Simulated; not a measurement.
# Li8Zn4Si4, r2SCAN: a self-consistent calculation at fixed positions

Program: an electronic-structure code (development build), plane waves with its own PAW datasets. The cell is strained, with displaced atoms. It was generated, and needn't be a real material.

## Input

Lengths are in Å, energies in eV and positions fractional. Keys for the starting density, mixing and convergence are left out.

```yaml
crystal:
  lattice:
    - [4.18112, -0.033822, 0.004456]
    - [-2.119851, 3.611403, -0.011125]
    - [0.017257, -0.039786, 16.144934]
  atoms:
    - { symbol: Li, position: [0.329005, 0.743222, 0.040918] }
    - { symbol: Li, position: [0.637663, 0.315824, 0.953886] }
    - { symbol: Zn, position: [0.008465, 0.039064, 0.394569] }
    - { symbol: Zn, position: [0.998269, 0.981235, 0.610972] }
    - { symbol: Li, position: [0.337316, 0.673265, 0.546117] }
    - { symbol: Li, position: [0.644219, 0.373028, 0.447275] }
    - { symbol: Zn, position: [0.026052, 0.974819, 0.128251] }
    - { symbol: Zn, position: [0.969787, 0.983596, 0.863867] }
    - { symbol: Si, position: [0.345053, 0.689037, 0.871496] }
    - { symbol: Si, position: [0.634971, 0.340754, 0.128783] }
    - { symbol: Li, position: [0.288688, 0.674042, 0.705541] }
    - { symbol: Li, position: [0.671234, 0.34597, 0.290557] }
    - { symbol: Li, position: [0.31931, 0.671531, 0.217448] }
    - { symbol: Li, position: [0.687718, 0.327316, 0.780599] }
    - { symbol: Si, position: [0.333543, 0.693435, 0.371569] }
    - { symbol: Si, position: [0.675241, 0.344823, 0.626086] }
kpoints:
  mp_grid: { grid: [5, 5, 2], shift: [0.0, 0.0, 0.0] }
magnetization:
  spin_polarized: false
scf:
  occupations: { method: methfessel_paxton, width: 0.0739 }
  lower_state_search: "off"
hamiltonian:
  pseudopotentials: { kind: paw }
  xc: r2scan
basis:
  ecutwfc: 500
```

## Result

- Free energy: -17503.7416 eV per cell, -1093.9838 eV per atom (its zero depends on the PAW datasets)
- Energy extrapolated to zero smearing: -17503.7410 eV per cell
- Valence electrons: 88
- k-points at the start of the run: 26
- Spin: not polarised

Electrons near each atom are the smooth valence density's integral over a sphere (radii in Å: Li 1.40, Zn 1.40, Si 1.40). The spheres may overlap, only waves up to 11 Å⁻¹ are summed, and the values aren't ionic charges.

| Atom | Electrons |
|---|---|
| Li 1 | 2.79 |
| Li 2 | 2.72 |
| Zn 3 | 11.48 |
| Zn 4 | 11.53 |
| Li 5 | 2.88 |
| Li 6 | 2.94 |
| Zn 7 | 11.59 |
| Zn 8 | 11.52 |
| Si 9 | 3.49 |
| Si 10 | 3.55 |
| Li 11 | 2.82 |
| Li 12 | 2.79 |
| Li 13 | 2.83 |
| Li 14 | 2.85 |
| Si 15 | 3.45 |
| Si 16 | 3.48 |

Long-wave Fourier components of the smooth valence density, as its integral over the cell times exp(-iG·r), in electrons:

| h k l | d, Å | Re | Im |
|---|---|---|---|
| 0 0 1 | 16.145 | -2.82 | 0.63 |
| 0 0 2 | 8.072 | 1.55 | -0.12 |
| 0 0 3 | 5.382 | -6.20 | -1.59 |
| 0 0 4 | 4.036 | -36.4 | -0.33 |
| 1 -1 0 | 3.640 | 23.9 | -3.27 |
| 0 1 0 | 3.594 | 26.0 | 2.24 |
| 1 0 0 | 3.589 | 25.1 | -0.77 |
| 1 -1 1 | 3.554 | -4.30 | -2.42 |
| 1 -1 -1 | 3.547 | -1.41 | -2.62 |
| 0 1 -1 | 3.512 | 1.39 | 1.41 |
| 0 1 1 | 3.505 | -1.70 | 3.19 |
| 1 0 -1 | 3.504 | 0.55 | -0.99 |
| 1 0 1 | 3.503 | -5.21 | 1.50 |
| 1 -1 2 | 3.323 | -1.68 | 0.48 |

This state isn't known to be the ground state.
